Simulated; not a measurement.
# BiF4, BLYP: a self-consistent calculation at fixed positions

Program: an electronic-structure code (development build), plane waves with its own PAW datasets. The system is an isolated atom, molecule or cluster in a periodic box.

## Input

Lengths are in Å, energies in eV and positions fractional. Keys for the starting density, mixing and convergence are left out.

```yaml
crystal:
  lattice:
    - [12.755191, 0.0, 0.0]
    - [0.0, 12.755191, 0.0]
    - [0.0, 0.0, 12.755191]
  atoms:
    - { symbol: Bi, position: [0.5, 0.5, 0.5] }
    - { symbol: F, position: [0.593361961, 0.593361961, 0.593361961] }
    - { symbol: F, position: [0.593361961, 0.406638039, 0.406638039] }
    - { symbol: F, position: [0.406638039, 0.593361961, 0.406638039] }
    - { symbol: F, position: [0.406638039, 0.406638039, 0.593361961] }
kpoints:
  mp_grid: { grid: [1, 1, 1], shift: [0.0, 0.0, 0.0] }
magnetization:
  spin_polarized: false
scf:
  occupations: { method: fermi_dirac }
  lower_state_search: "off"
hamiltonian:
  pseudopotentials: { kind: paw }
  xc: blyp
total_charge: 1
basis:
  ecutwfc: 420
```

## Result

- Free energy: -15656.8047 eV per cell, -3131.3609 eV per atom (its zero depends on the PAW datasets)
- Energy extrapolated to zero smearing: -15656.8039 eV per cell
- Valence electrons: 42
- k-points at the start of the run: 1
- Spin: not polarised

Electrons near each atom are the smooth valence density's integral over a sphere (radii in Å: Bi 1.40, F 0.96). The spheres may overlap, only waves up to 11 Å⁻¹ are summed, and the values aren't ionic charges.

| Atom | Electrons |
|---|---|
| Bi 1 | 12.65 |
| F 2 | 6.52 |
| F 3 | 6.52 |
| F 4 | 6.52 |
| F 5 | 6.52 |

Long-wave Fourier components of the smooth valence density, as its integral over the cell times exp(-iG·r), in electrons:

| h k l | d, Å | Re | Im |
|---|---|---|---|
| 0 0 1 | 12.755 | -36.4 | 0.00 |
| 0 1 0 | 12.755 | -36.4 | 0.00 |
| 1 0 0 | 12.755 | -36.4 | 0.00 |
| 0 1 1 | 9.019 | 31.8 | 0.00 |
| 0 1 -1 | 9.019 | 31.8 | 0.00 |
| 1 0 1 | 9.019 | 31.8 | 0.00 |
| 1 0 -1 | 9.019 | 31.8 | 0.00 |
| 1 1 0 | 9.019 | 31.8 | 0.00 |
| 1 -1 0 | 9.019 | 31.8 | 0.00 |
| 1 1 1 | 7.364 | -27.9 | -4.57 |
| 1 1 -1 | 7.364 | -27.9 | 4.57 |
| 1 -1 1 | 7.364 | -27.9 | 4.57 |
| 1 -1 -1 | 7.364 | -27.9 | -4.57 |
| 0 0 2 | 6.378 | 22.2 | 0.00 |

This state isn't known to be the ground state.
